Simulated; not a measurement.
# Zn2Al4Se8, PBE: a self-consistent calculation at fixed positions

Program: an electronic-structure code (development build), plane waves with its own PAW datasets. The cell is a slab in vacuum. It was generated, and needn't be a real material.

## Input

Lengths are in Å, energies in eV and positions fractional. Keys for the starting density, mixing and convergence are left out.

```yaml
crystal:
  lattice:
    - [6.674177, 0.0, 0.0]
    - [2.031381, 5.186376, 0.0]
    - [0.0, 0.0, 23.12943503]
  atoms:
    - { symbol: Zn, position: [0.260079, 0.859809, 0.41966217] }
    - { symbol: Zn, position: [0.59292, 0.70653, 0.63631231] }
    - { symbol: Al, position: [0.824212, 0.587043, 0.47656969] }
    - { symbol: Al, position: [0.21341, 0.375192, 0.69509308] }
    - { symbol: Se, position: [0.114129, 0.186602, 0.49451321] }
    - { symbol: Se, position: [0.720528, 0.377941, 0.30490692] }
    - { symbol: Se, position: [0.508708, 0.49931, 0.44066116] }
    - { symbol: Se, position: [0.972404, 0.230731, 0.65521355] }
    - { symbol: Se, position: [0.94367, 0.693448, 0.39819746] }
    - { symbol: Se, position: [0.289739, 0.602515, 0.61020946] }
    - { symbol: Se, position: [0.327688, 0.096147, 0.34789367] }
    - { symbol: Se, position: [0.699448, 0.920234, 0.55813751] }
    - { symbol: Al, position: [0.994368, 0.53387, 0.30914541] }
    - { symbol: Al, position: [0.44604, 0.257606, 0.51266929] }
kpoints:
  mp_grid: { grid: [3, 4, 1], shift: [0.0, 0.0, 0.0] }
magnetization:
  spin_polarized: false
scf:
  occupations: { method: fermi_dirac }
hamiltonian:
  pseudopotentials: { kind: paw }
  xc: pbe
basis:
  ecutwfc: 420
efield:
  axis: 3
  dipole_correction: true
```

## Result

- Free energy: -52541.4756 eV per cell, -3752.9625 eV per atom (its zero depends on the PAW datasets)
- Energy extrapolated to zero smearing: -52541.3378 eV per cell
- Valence electrons: 164
- k-points at the start of the run: 7
- Spin: not polarised

Electrons near each atom are the smooth valence density's integral over a sphere (radii in Å: Zn 1.40, Al 1.40, Se 1.40). The spheres may overlap, only waves up to 11 Å⁻¹ are summed, and the values aren't ionic charges.

| Atom | Electrons |
|---|---|
| Zn 1 | 11.70 |
| Zn 2 | 11.06 |
| Al 3 | 2.38 |
| Al 4 | 1.99 |
| Se 5 | 15.15 |
| Se 6 | 14.83 |
| Se 7 | 15.33 |
| Se 8 | 14.93 |
| Se 9 | 15.33 |
| Se 10 | 14.97 |
| Se 11 | 14.90 |
| Se 12 | 15.15 |
| Al 13 | 2.10 |
| Al 14 | 2.27 |

Long-wave Fourier components of the smooth valence density, as its integral over the cell times exp(-iG·r), in electrons:

| h k l | d, Å | Re | Im |
|---|---|---|---|
| 0 0 1 | 23.129 | -120 | -11.7 |
| 0 0 2 | 11.565 | 28.5 | 9.75 |
| 0 0 3 | 7.710 | 34.6 | -1.57 |
| 1 0 0 | 6.215 | -1.42 | -5.56 |
| 1 0 1 | 6.002 | 2.27 | 13.8 |
| 1 0 -1 | 6.002 | 1.50 | 4.11 |
| 0 0 4 | 5.782 | -38.3 | 4.45 |
| 1 0 2 | 5.474 | 6.77 | -12.8 |
| 1 0 -2 | 5.474 | -11.2 | -10.6 |
| 0 1 0 | 5.186 | -9.37 | -0.12 |
| 0 1 1 | 5.061 | -3.68 | -5.42 |
| 0 1 -1 | 5.061 | 9.25 | -8.65 |
| 1 1 0 | 4.973 | 4.08 | -28.1 |
| 1 1 1 | 4.862 | -3.01 | 16.1 |

This state isn't known to be the ground state.
